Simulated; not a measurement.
# P8Co4, r2SCAN +U: a self-consistent calculation at fixed positions

Program: an electronic-structure code (development build), plane waves with its own PAW datasets. The cell is strained, with displaced atoms. It was generated, and needn't be a real material.

## Input

Lengths are in Å, energies in eV and positions fractional. Keys for the starting density, mixing and convergence are left out.

```yaml
crystal:
  lattice:
    - [5.504438, -0.027281, -0.028045]
    - [-0.027271, 5.461014, -0.029356]
    - [-2.352881, -0.015447, 5.220505]
  atoms:
    - { symbol: P, position: [0.343847, 0.37123, 0.194669] }
    - { symbol: P, position: [0.654138, 0.860626, 0.302958] }
    - { symbol: P, position: [0.66859, 0.64117, 0.826586] }
    - { symbol: P, position: [0.333182, 0.123011, 0.670542] }
    - { symbol: Co, position: [0.267327, 0.992245, 0.265686] }
    - { symbol: Co, position: [0.727428, 0.508229, 0.195184] }
    - { symbol: Co, position: [0.724016, 0.005008, 0.711998] }
    - { symbol: Co, position: [0.280408, 0.51212, 0.788296] }
    - { symbol: P, position: [0.154758, 0.624984, 0.372077] }
    - { symbol: P, position: [0.841516, 0.114806, 0.137951] }
    - { symbol: P, position: [0.841858, 0.378304, 0.631204] }
    - { symbol: P, position: [0.153414, 0.859535, 0.864769] }
kpoints:
  mp_grid: { grid: [4, 4, 4], shift: [0.0, 0.0, 0.0] }
magnetization:
  spin_polarized: false
scf:
  occupations: { method: fermi_dirac, width: 0.0301 }
  lower_state_search: "off"
hamiltonian:
  pseudopotentials: { kind: paw }
  xc: r2scan
  hubbard:
    projectors: all-electron-ortho-atomic
    sites: [{ species: Co, l: d, u_eff: 6.15 }]
basis:
  ecutwfc: 500
```

## Result

- Free energy: -26587.3568 eV per cell, -2215.6131 eV per atom (its zero depends on the PAW datasets)
- Energy extrapolated to zero smearing: -26587.3557 eV per cell
- Valence electrons: 108
- k-points at the start of the run: 36
- Spin: not polarised

Electrons near each atom are the smooth valence density's integral over a sphere (radii in Å: P 1.39, Co 1.39). The spheres may overlap, only waves up to 11 Å⁻¹ are summed, and the values aren't ionic charges.

| Atom | Electrons |
|---|---|
| P 1 | 4.87 |
| P 2 | 5.06 |
| P 3 | 5.14 |
| P 4 | 4.81 |
| Co 5 | 17.77 |
| Co 6 | 17.83 |
| Co 7 | 17.67 |
| Co 8 | 17.73 |
| P 9 | 4.89 |
| P 10 | 4.86 |
| P 11 | 4.72 |
| P 12 | 4.94 |

Eigenvalues of the Hubbard occupation matrices (for one spin):

- Co 5 3d: 0.59 0.64 0.90 0.94 0.94
- Co 6 3d: 0.60 0.66 0.88 0.94 0.94
- Co 7 3d: 0.59 0.63 0.91 0.94 0.94
- Co 8 3d: 0.59 0.64 0.89 0.94 0.95

Long-wave Fourier components of the smooth valence density, as its integral over the cell times exp(-iG·r), in electrons:

| h k l | d, Å | Re | Im |
|---|---|---|---|
| 0 1 0 | 5.461 | 0.02 | 3.14 |
| 0 0 1 | 5.208 | 3.48 | -0.28 |
| 1 0 0 | 5.006 | -8.76 | 0.10 |
| 1 0 -1 | 4.720 | 0.10 | 1.27 |
| 0 1 -1 | 3.789 | -11.2 | 1.93 |
| 0 1 1 | 3.749 | -10.1 | 0.45 |
| 1 -1 0 | 3.715 | -0.38 | 0.03 |
| 1 1 0 | 3.666 | 1.78 | -0.40 |
| 1 -1 -1 | 3.576 | 49.5 | -0.96 |
| 1 1 -1 | 3.566 | 49.2 | -4.54 |
| 1 0 1 | 3.034 | -1.33 | -0.93 |
| 1 0 -2 | 2.844 | -14.4 | 1.57 |
| 2 0 -1 | 2.745 | -1.62 | -0.09 |
| 0 2 0 | 2.730 | 47.5 | -2.75 |

This state isn't known to be the ground state.
